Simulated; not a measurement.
# Fe2Ti2O6, PBE +U: a self-consistent calculation at fixed positions

Program: an electronic-structure code (development build), plane waves with its own PAW datasets. The cell matches entry 9000911 of the Crystallography Open Database, at 1.026 times its volume per atom.

## Input

Lengths are in Å, energies in eV and positions fractional. Keys for the starting density, mixing and convergence are left out.

```yaml
crystal:
  lattice:
    - [2.56608947, 1.48153357, 4.73772255]
    - [-2.56608947, 1.48153357, 4.73772255]
    - [0.0, -2.96306713, 4.73772255]
  atoms:
    - { symbol: Fe, position: [0.35542, 0.35542, 0.35542] }
    - { symbol: Fe, position: [0.64458, 0.64458, 0.64458] }
    - { symbol: Ti, position: [0.14645, 0.14645, 0.14645] }
    - { symbol: Ti, position: [0.85355, 0.85355, 0.85355] }
    - { symbol: O, position: [0.5623, 0.95085, 0.2214] }
    - { symbol: O, position: [0.2214, 0.5623, 0.95085] }
    - { symbol: O, position: [0.95085, 0.2214, 0.5623] }
    - { symbol: O, position: [0.4377, 0.04915, 0.7786] }
    - { symbol: O, position: [0.7786, 0.4377, 0.04915] }
    - { symbol: O, position: [0.04915, 0.7786, 0.4377] }
kpoints:
  mp_grid: { grid: [4, 4, 4], shift: [0.5, 0.5, 0.5] }
magnetization:
  spin_polarized: true
scf:
  occupations: { method: fermi_dirac, width: 0.0497 }
hamiltonian:
  pseudopotentials: { kind: paw }
  xc: pbe
  hubbard:
    projectors: all-electron-ortho-atomic
    sites:
      - { species: Fe, l: d, u_eff: 1.32 }
      - { species: Ti, l: d, u_eff: 4.73 }
basis:
  ecutwfc: 420
```

## Result

- Free energy: -17363.0058 eV per cell, -1736.3006 eV per atom (its zero depends on the PAW datasets)
- Energy extrapolated to zero smearing: -17363.0058 eV per cell
- Valence electrons: 92
- k-points at the start of the run: 32 (the crystal's symmetry wasn't imposed)
- Spin: collinear
- Total spin moment of the cell: about 8.0 μB

Electrons near each atom are the smooth valence density's integral over a sphere (radii in Å: Fe 1.40, Ti 1.40, O 0.95). The spheres may overlap, only waves up to 11 Å⁻¹ are summed, and the values aren't ionic charges. The spin moments are the program's own, from other spheres that don't overlap.

| Atom | Electrons | Spin moment, μB |
|---|---|---|
| Fe 1 | 15.34 | 3.37 |
| Fe 2 | 15.34 | 3.37 |
| Ti 3 | 11.82 | 0.07 |
| Ti 4 | 11.83 | 0.07 |
| O 5 | 5.76 | 0.06 |
| O 6 | 5.76 | 0.07 |
| O 7 | 5.76 | 0.06 |
| O 8 | 5.76 | 0.07 |
| O 9 | 5.76 | 0.06 |
| O 10 | 5.76 | 0.06 |

Long-wave Fourier components of the smooth valence density, as its integral over the cell times exp(-iG·r), in electrons:

| h k l | d, Å | Re | Im |
|---|---|---|---|
| 1 1 1 | 4.738 | 4.44 | 0.00 |
| 0 0 1 | 4.242 | -3.29 | -0.04 |
| 0 1 0 | 4.242 | -3.28 | 0.03 |
| 1 0 0 | 4.242 | -3.25 | 0.01 |
| 1 1 0 | 3.768 | -13.7 | -0.06 |
| 0 1 1 | 3.768 | -13.7 | 0.01 |
| 1 0 1 | 3.768 | -13.7 | 0.04 |
| 1 1 2 | 2.775 | -28.2 | -0.06 |
| 1 2 1 | 2.775 | -28.2 | 0.07 |
| 2 1 1 | 2.775 | -28.1 | 0.03 |
| 0 1 -1 | 2.566 | 21.5 | -0.01 |
| 1 0 -1 | 2.566 | 21.4 | 0.00 |
| 1 -1 0 | 2.566 | 21.4 | 0.00 |
| 2 2 1 | 2.395 | 0.91 | -0.17 |

This state isn't known to be the ground state.
